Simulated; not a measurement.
# Ge6Ta3O, PBE with spin-orbit coupling: a self-consistent calculation at fixed positions

Program: an electronic-structure code (development build), plane waves with its own PAW datasets. The cell is a crystal's, with a point defect. It was generated, and needn't be a real material.

## Input

Lengths are in Å, energies in eV and positions fractional. Keys for the starting density, mixing and convergence are left out.

```yaml
crystal:
  lattice:
    - [2.595185, 4.316738, 0.039839]
    - [-2.429603, 4.221139, -0.042959]
    - [0.112846, -0.002455, 6.672908]
  atoms:
    - { symbol: Ge, position: [0.193872, 0.178339, 0.495373] }
    - { symbol: Ge, position: [0.85422, 0.34093, 0.859796] }
    - { symbol: Ge, position: [0.67701, 0.20068, 0.138396] }
    - { symbol: Ge, position: [0.806182, 0.854762, 0.518269] }
    - { symbol: Ge, position: [0.11721, 0.672029, 0.81151] }
    - { symbol: Ge, position: [0.341073, 0.832971, 0.178553] }
    - { symbol: Ta, position: [0.495302, 0.519216, 0.502453] }
    - { symbol: Ta, position: [0.538461, 0.989577, 0.850973] }
    - { symbol: Ta, position: [0.94993, 0.515497, 0.168802] }
    - { symbol: O, position: [0.990875, 0.035269, 0.654763] }
kpoints:
  mp_grid: { grid: [4, 4, 3], shift: [0.5, 0.5, 0.5] }
magnetization:
  noncollinear: true
  spin_orbit: true
scf:
  occupations: { method: cold, width: 0.0278 }
hamiltonian:
  pseudopotentials: { kind: paw_fr }
  xc: pbe
basis:
  ecutwfc: 420
```

## Result

- Free energy: -56194.5002 eV per cell, -5619.4500 eV per atom (its zero depends on the PAW datasets)
- Energy extrapolated to zero smearing: -56194.5002 eV per cell
- Valence electrons: 129
- k-points at the start of the run: 24
- Spin: spinor wavefunctions, with every site's spin moment under 0.01 μB

Electrons near each atom are the smooth valence density's integral over a sphere (radii in Å: Ge 1.40, Ta 1.40, O 0.95). The spheres may overlap, only waves up to 11 Å⁻¹ are summed, and the values aren't ionic charges.

| Atom | Electrons |
|---|---|
| Ge 1 | 13.63 |
| Ge 2 | 13.86 |
| Ge 3 | 13.51 |
| Ge 4 | 13.84 |
| Ge 5 | 13.66 |
| Ge 6 | 13.29 |
| Ta 7 | 11.31 |
| Ta 8 | 11.53 |
| Ta 9 | 11.46 |
| O 10 | 5.98 |

Long-wave Fourier components of the smooth valence density, as its integral over the cell times exp(-iG·r), in electrons:

| h k l | d, Å | Re | Im |
|---|---|---|---|
| 0 0 1 | 6.670 | -0.89 | 5.48 |
| 1 0 0 | 4.401 | 7.68 | 7.22 |
| 1 1 0 | 4.267 | 2.21 | -2.41 |
| 0 1 0 | 4.256 | 5.44 | -0.21 |
| 1 0 1 | 3.723 | -2.98 | 19.9 |
| 0 1 -1 | 3.636 | -4.58 | -4.57 |
| 1 0 -1 | 3.627 | 0.39 | -4.72 |
| 1 1 -1 | 3.597 | 12.3 | -0.89 |
| 1 1 1 | 3.591 | -3.65 | -3.12 |
| 0 1 1 | 3.541 | -7.52 | -2.03 |
| 0 0 2 | 3.335 | 2.48 | -6.27 |
| 1 0 2 | 2.695 | -2.26 | 8.44 |
| 0 1 -2 | 2.663 | 3.35 | 0.02 |
| 1 1 -2 | 2.630 | -9.80 | 9.02 |

This state isn't known to be the ground state.
